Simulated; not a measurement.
# SiGaCa, PBE: a self-consistent calculation at fixed positions

Program: an electronic-structure code (development build), plane waves with its own PAW datasets. The cell is a crystal's, with a point defect. It was generated, and needn't be a real material.

## Input

Lengths are in Å, energies in eV and positions fractional. Keys for the starting density, mixing and convergence are left out.

```yaml
crystal:
  lattice:
    - [4.143597, -0.002561, -0.003632]
    - [-2.074016, 3.590822, 0.011383]
    - [-0.004228, 0.012861, 4.819555]
  atoms:
    - { symbol: Si, position: [0.293767, 0.645111, 0.475171] }
    - { symbol: Ga, position: [0.615101, 0.309429, 0.450653] }
    - { symbol: Ca, position: [0.021913, 0.044647, 0.97133] }
kpoints:
  mp_grid: { grid: [5, 5, 4], shift: [0.0, 0.5, 0.5] }
magnetization:
  spin_polarized: false
scf:
  occupations: { method: fermi_dirac }
  lower_state_search: "off"
hamiltonian:
  pseudopotentials: { kind: paw }
  xc: pbe
basis:
  ecutwfc: 420
```

## Result

- Free energy: -6236.8248 eV per cell, -2078.9416 eV per atom (its zero depends on the PAW datasets)
- Energy extrapolated to zero smearing: -6236.8017 eV per cell
- Valence electrons: 27
- k-points at the start of the run: 50
- Spin: not polarised

Electrons near each atom are the smooth valence density's integral over a sphere (radii in Å: Si 1.40, Ga 1.40, Ca 1.40). The spheres may overlap, only waves up to 11 Å⁻¹ are summed, and the values aren't ionic charges.

| Atom | Electrons |
|---|---|
| Si 1 | 3.33 |
| Ga 2 | 12.25 |
| Ca 3 | 8.37 |

Long-wave Fourier components of the smooth valence density, as its integral over the cell times exp(-iG·r), in electrons:

| h k l | d, Å | Re | Im |
|---|---|---|---|
| 0 0 1 | 4.819 | -5.53 | -2.41 |
| 1 -1 0 | 3.591 | 1.88 | -7.11 |
| 0 1 0 | 3.590 | 1.41 | -9.74 |
| 1 0 0 | 3.587 | -1.62 | 4.09 |
| 0 1 1 | 2.886 | 6.63 | 7.68 |
| 1 -1 -1 | 2.885 | 11.3 | 5.97 |
| 1 0 1 | 2.879 | 13.6 | -2.39 |
| 1 0 -1 | 2.876 | 10.0 | -8.45 |
| 1 -1 1 | 2.874 | 6.10 | 9.90 |
| 0 1 -1 | 2.872 | 10.9 | 3.66 |
| 0 0 2 | 2.410 | 11.0 | 6.30 |
| 1 -2 0 | 2.073 | 10.6 | 1.72 |
| 2 -1 0 | 2.072 | 10.0 | 3.41 |
| 1 1 0 | 2.071 | 9.78 | 1.71 |

This state isn't known to be the ground state.
